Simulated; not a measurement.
# Ta2S8Cu2Sn4, r2SCAN: a self-consistent calculation at fixed positions

Program: an electronic-structure code (development build), plane waves with its own PAW datasets. The cell is a known structure type with other elements put in, then strained and with its atoms displaced. It was generated, and needn't be a real material.

## Input

Lengths are in Å, energies in eV and positions fractional. Keys for the starting density, mixing and convergence are left out.

```yaml
crystal:
  lattice:
    - [-5.272211, 0.033589, -0.141662]
    - [2.931792, -0.020575, 11.40003]
    - [2.596628, 6.326786, 0.068702]
  atoms:
    - { symbol: Ta, position: [0.62581, 0.251074, 0.242259] }
    - { symbol: Ta, position: [0.37074, 0.749291, 0.747049] }
    - { symbol: S, position: [0.545071, 0.366713, 0.455576] }
    - { symbol: S, position: [0.81549, 0.364998, 0.044117] }
    - { symbol: S, position: [0.222011, 0.132169, 0.040901] }
    - { symbol: S, position: [0.911003, 0.135173, 0.465204] }
    - { symbol: S, position: [0.460002, 0.634167, 0.546667] }
    - { symbol: S, position: [0.17529, 0.634298, 0.955613] }
    - { symbol: S, position: [0.770225, 0.862554, 0.952143] }
    - { symbol: S, position: [0.083232, 0.86441, 0.547053] }
    - { symbol: Cu, position: [0.11967, 0.251237, 0.245126] }
    - { symbol: Cu, position: [0.871641, 0.748834, 0.750285] }
    - { symbol: Sn, position: [0.44123, 0.893593, 0.242316] }
    - { symbol: Sn, position: [0.804262, 0.608755, 0.248041] }
    - { symbol: Sn, position: [0.551575, 0.107189, 0.748686] }
    - { symbol: Sn, position: [0.188407, 0.388064, 0.752659] }
kpoints:
  mp_grid: { grid: [4, 2, 3], shift: [0.0, 0.5, 0.0] }
magnetization:
  spin_polarized: false
scf:
  occupations: { method: fermi_dirac }
  lower_state_search: "off"
hamiltonian:
  pseudopotentials: { kind: paw }
  xc: r2scan
basis:
  ecutwfc: 500
```

## Result

- Free energy: -64556.3406 eV per cell, -4034.7713 eV per atom (its zero depends on the PAW datasets)
- Energy extrapolated to zero smearing: -64556.1759 eV per cell
- Valence electrons: 168
- k-points at the start of the run: 12
- Spin: not polarised

Electrons near each atom are the smooth valence density's integral over a sphere (radii in Å: Ta 1.40, S 1.32, Cu 1.40, Sn 1.40). The spheres may overlap, only waves up to 11 Å⁻¹ are summed, and the values aren't ionic charges.

| Atom | Electrons |
|---|---|
| Ta 1 | 11.84 |
| Ta 2 | 11.85 |
| S 3 | 5.41 |
| S 4 | 5.59 |
| S 5 | 5.47 |
| S 6 | 5.39 |
| S 7 | 5.47 |
| S 8 | 5.50 |
| S 9 | 5.52 |
| S 10 | 5.46 |
| Cu 11 | 18.93 |
| Cu 12 | 19.08 |
| Sn 13 | 11.89 |
| Sn 14 | 11.89 |
| Sn 15 | 11.90 |
| Sn 16 | 11.90 |

Long-wave Fourier components of the smooth valence density, as its integral over the cell times exp(-iG·r), in electrons:

| h k l | d, Å | Re | Im |
|---|---|---|---|
| 0 1 0 | 11.317 | -0.14 | -0.12 |
| 0 0 1 | 6.343 | 1.69 | 0.70 |
| 0 2 0 | 5.659 | -50.8 | 0.08 |
| 0 1 -1 | 5.534 | 34.3 | -1.16 |
| 0 1 1 | 5.533 | -34.0 | -0.29 |
| 1 -1 0 | 4.825 | 0.71 | -0.12 |
| 1 -1 -1 | 4.783 | -1.60 | -0.76 |
| 1 0 0 | 4.728 | 2.15 | 0.63 |
| 1 0 -1 | 4.689 | 1.18 | -0.40 |
| 0 2 -1 | 4.223 | -1.40 | 1.24 |
| 0 2 1 | 4.222 | 0.08 | -0.07 |
| 1 -2 0 | 4.196 | -27.2 | -0.87 |
| 1 -2 -1 | 4.168 | -25.6 | -0.44 |
| 1 1 0 | 4.012 | -26.2 | -1.37 |

This state isn't known to be the ground state.
